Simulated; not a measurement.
# Se4Ge4, a composed functional: a self-consistent calculation at fixed positions

Program: an electronic-structure code (development build), plane waves with its own PAW datasets. The cell is a known structure type with other elements put in, at an estimated volume. It was generated, and needn't be a real material.

## Input

Lengths are in Å, energies in eV and positions fractional. Keys for the starting density, mixing and convergence are left out.

```yaml
crystal:
  lattice:
    - [11.021666, 0.0, 0.0]
    - [0.0, 3.83408, 0.0]
    - [0.0, 0.0, 4.520765]
  atoms:
    - { symbol: Se, position: [0.8495, 0.25, 0.5023] }
    - { symbol: Se, position: [0.6505, 0.75, 0.0023] }
    - { symbol: Se, position: [0.3495, 0.25, 0.9977] }
    - { symbol: Se, position: [0.1505, 0.75, 0.4977] }
    - { symbol: Ge, position: [0.1221, 0.25, 0.1277] }
    - { symbol: Ge, position: [0.3779, 0.75, 0.6277] }
    - { symbol: Ge, position: [0.6221, 0.25, 0.3723] }
    - { symbol: Ge, position: [0.8779, 0.75, 0.8723] }
kpoints:
  mp_grid: { grid: [2, 5, 4], shift: [0.0, 0.5, 0.0] }
magnetization:
  spin_polarized: false
scf:
  occupations: { method: cold, width: 0.2429 }
  lower_state_search: "off"
hamiltonian:
  pseudopotentials: { kind: paw }
  xc: { exchange: pbe, correlation: pbe }
basis:
  ecutwfc: 420
```

## Result

- Free energy: -39057.9805 eV per cell, -4882.2476 eV per atom (its zero depends on the PAW datasets)
- Energy extrapolated to zero smearing: -39057.9805 eV per cell
- Valence electrons: 120
- k-points at the start of the run: 18
- Spin: not polarised

Electrons near each atom are the smooth valence density's integral over a sphere (radii in Å: Se 1.40, Ge 1.40). The spheres may overlap, only waves up to 11 Å⁻¹ are summed, and the values aren't ionic charges.

| Atom | Electrons |
|---|---|
| Se 1 | 15.04 |
| Se 2 | 15.04 |
| Se 3 | 15.04 |
| Se 4 | 15.04 |
| Ge 5 | 12.66 |
| Ge 6 | 12.66 |
| Ge 7 | 12.66 |
| Ge 8 | 12.66 |

Long-wave Fourier components of the smooth valence density, as its integral over the cell times exp(-iG·r), in electrons:

| h k l | d, Å | Re | Im |
|---|---|---|---|
| 2 0 0 | 5.511 | -15.8 | 0.00 |
| 1 0 1 | 4.183 | -7.69 | 0.00 |
| 1 0 -1 | 4.183 | -7.69 | 0.00 |
| 2 0 1 | 3.495 | -30.4 | 0.00 |
| 2 0 -1 | 3.495 | 30.4 | 0.00 |
| 2 1 0 | 3.147 | 3.19 | 0.00 |
| 2 -1 0 | 3.147 | -3.19 | 0.00 |
| 0 1 1 | 2.924 | -26.5 | 0.00 |
| 0 1 -1 | 2.924 | 26.5 | 0.00 |
| 3 0 1 | 2.851 | 23.0 | 0.00 |
| 3 0 -1 | 2.851 | 23.0 | 0.00 |
| 1 1 1 | 2.826 | -51.9 | 0.00 |
| 1 1 -1 | 2.826 | -51.9 | 0.00 |
| 1 -1 1 | 2.826 | 51.9 | 0.00 |

This state isn't known to be the ground state.
